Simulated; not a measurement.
# Ce4In4Mg4, r2SCAN: a self-consistent calculation at fixed positions

Program: an electronic-structure code (development build), plane waves with its own PAW datasets. The cell is a known structure type with other elements put in, at an estimated volume. It was generated, and needn't be a real material.

## Input

Lengths are in Å, energies in eV and positions fractional. Keys for the starting density, mixing and convergence are left out.

```yaml
crystal:
  lattice:
    - [8.086664, 0.0, 0.0]
    - [0.0, 4.852759, 0.0]
    - [0.0, 0.0, 8.752309]
  atoms:
    - { symbol: Ce, position: [0.01061, 0.25, 0.69129] }
    - { symbol: Ce, position: [0.48939, 0.75, 0.19129] }
    - { symbol: Ce, position: [0.51061, 0.25, 0.80871] }
    - { symbol: Ce, position: [0.98939, 0.75, 0.30871] }
    - { symbol: In, position: [0.27654, 0.25, 0.39392] }
    - { symbol: In, position: [0.22346, 0.75, 0.89392] }
    - { symbol: In, position: [0.77654, 0.25, 0.10608] }
    - { symbol: In, position: [0.72346, 0.75, 0.60608] }
    - { symbol: Mg, position: [0.15234, 0.25, 0.06949] }
    - { symbol: Mg, position: [0.34766, 0.75, 0.56949] }
    - { symbol: Mg, position: [0.65234, 0.25, 0.43051] }
    - { symbol: Mg, position: [0.84766, 0.75, 0.93051] }
kpoints:
  mp_grid: { grid: [3, 4, 2], shift: [0.0, 0.0, 0.0] }
magnetization:
  spin_polarized: false
scf:
  occupations: { method: methfessel_paxton, width: 0.1823 }
  lower_state_search: standard
hamiltonian:
  pseudopotentials: { kind: paw }
  xc: r2scan
basis:
  ecutwfc: 500
```

## Result

- Free energy: -56514.7225 eV per cell, -4709.5602 eV per atom (its zero depends on the PAW datasets)
- Energy extrapolated to zero smearing: -56514.7218 eV per cell
- Valence electrons: 140
- k-points at the start of the run: 12
- Spin: not polarised

Electrons near each atom are the smooth valence density's integral over a sphere (radii in Å: Ce 1.40, In 1.40, Mg 1.40). The spheres may overlap, only waves up to 11 Å⁻¹ are summed, and the values aren't ionic charges.

| Atom | Electrons |
|---|---|
| Ce 1 | 9.20 |
| Ce 2 | 9.20 |
| Ce 3 | 9.20 |
| Ce 4 | 9.20 |
| In 5 | 11.57 |
| In 6 | 11.57 |
| In 7 | 11.57 |
| In 8 | 11.57 |
| Mg 9 | 8.90 |
| Mg 10 | 8.90 |
| Mg 11 | 8.90 |
| Mg 12 | 8.90 |

Long-wave Fourier components of the smooth valence density, as the integral over the cell of the density times exp(-iG·r), in electrons:

| h k l | d, Å | Re | Im |
|---|---|---|---|
| 1 0 1 | 5.939 | 11.3 | 0.00 |
| 1 0 -1 | 5.939 | 11.3 | 0.00 |
| 0 0 2 | 4.376 | 8.83 | 0.00 |
| 0 1 1 | 4.244 | -11.6 | 0.00 |
| 0 1 -1 | 4.244 | 11.6 | 0.00 |
| 2 0 0 | 4.043 | -20.0 | 0.00 |
| 1 0 2 | 3.849 | 14.6 | 0.00 |
| 1 0 -2 | 3.849 | -14.6 | 0.00 |
| 1 1 1 | 3.758 | 5.61 | 0.00 |
| 1 1 -1 | 3.758 | 5.61 | 0.00 |
| 1 -1 1 | 3.758 | -5.61 | 0.00 |
| 1 -1 -1 | 3.758 | -5.61 | 0.00 |
| 2 0 1 | 3.671 | -2.00 | 0.00 |
| 2 0 -1 | 3.671 | 2.00 | 0.00 |

This state isn't known to be the ground state. Spin polarisation was switched off, and a magnetic state may lie much lower.
